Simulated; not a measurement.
# C2O6Li4, PBE: a self-consistent calculation at fixed positions

Program: an electronic-structure code (development build), plane waves with its own PAW datasets. The cell is strained, with displaced atoms. It was generated, and needn't be a real material.

## Input

Lengths are in Å, energies in eV and positions fractional. Keys for the starting density, mixing and convergence are left out.

```yaml
crystal:
  lattice:
    - [2.236537, 3.854814, 0.005446]
    - [-2.270834, 3.874615, 0.002079]
    - [0.003872, 0.004997, 5.153845]
  atoms:
    - { symbol: C, position: [0.010125, 0.986808, 0.261219] }
    - { symbol: C, position: [0.997795, 0.993537, 0.748373] }
    - { symbol: O, position: [0.302874, 0.697911, 0.257125] }
    - { symbol: O, position: [0.276255, 0.005129, 0.74657] }
    - { symbol: O, position: [0.011976, 0.291078, 0.235056] }
    - { symbol: O, position: [0.695828, 0.292218, 0.746225] }
    - { symbol: O, position: [0.712373, 0.98949, 0.257509] }
    - { symbol: O, position: [0.006995, 0.68645, 0.753423] }
    - { symbol: Li, position: [0.340316, 0.324131, 0.991936] }
    - { symbol: Li, position: [0.652556, 0.679044, 0.510097] }
    - { symbol: Li, position: [0.659032, 0.68182, 0.016461] }
    - { symbol: Li, position: [0.344417, 0.328824, 0.486566] }
kpoints:
  mp_grid: { grid: [5, 5, 4], shift: [0.5, 0.0, 0.5] }
magnetization:
  spin_polarized: false
scf:
  occupations: { method: fermi_dirac }
  lower_state_search: "off"
hamiltonian:
  pseudopotentials: { kind: paw }
  xc: pbe
basis:
  ecutwfc: 420
```

## Result

- Free energy: -4731.6072 eV per cell, -394.3006 eV per atom (its zero depends on the PAW datasets)
- Energy extrapolated to zero smearing: -4731.6072 eV per cell
- Valence electrons: 56
- k-points at the start of the run: 50
- Spin: not polarised

Electrons near each atom are the smooth valence density's integral over a sphere (radii in Å: C 1.06, O 0.95, Li 1.40). The spheres may overlap, only waves up to 11 Å⁻¹ are summed, and the values aren't ionic charges.

| Atom | Electrons |
|---|---|
| C 1 | 5.44 |
| C 2 | 5.57 |
| O 3 | 5.98 |
| O 4 | 6.03 |
| O 5 | 5.88 |
| O 6 | 5.92 |
| O 7 | 5.96 |
| O 8 | 5.91 |
| Li 9 | 3.77 |
| Li 10 | 3.70 |
| Li 11 | 3.68 |
| Li 12 | 3.80 |

Long-wave Fourier components of the smooth valence density, as its integral over the cell times exp(-iG·r), in electrons:

| h k l | d, Å | Re | Im |
|---|---|---|---|
| 0 0 1 | 5.154 | -0.37 | -0.12 |
| 0 1 0 | 3.909 | 5.10 | 0.21 |
| 1 0 0 | 3.879 | 5.05 | -0.82 |
| 1 1 0 | 3.865 | 4.89 | 0.45 |
| 0 1 -1 | 3.115 | -1.12 | -0.21 |
| 0 1 1 | 3.114 | 0.22 | -0.73 |
| 1 0 1 | 3.103 | 0.69 | 0.36 |
| 1 0 -1 | 3.096 | 0.63 | -0.44 |
| 1 1 1 | 3.095 | -0.95 | 0.02 |
| 1 1 -1 | 3.089 | -0.55 | -0.87 |
| 0 0 2 | 2.577 | -20.6 | -0.11 |
| 1 -1 0 | 2.254 | 0.16 | 0.34 |
| 1 2 0 | 2.245 | -0.23 | -0.71 |
| 2 1 0 | 2.228 | -2.27 | -0.60 |

This state isn't known to be the ground state.
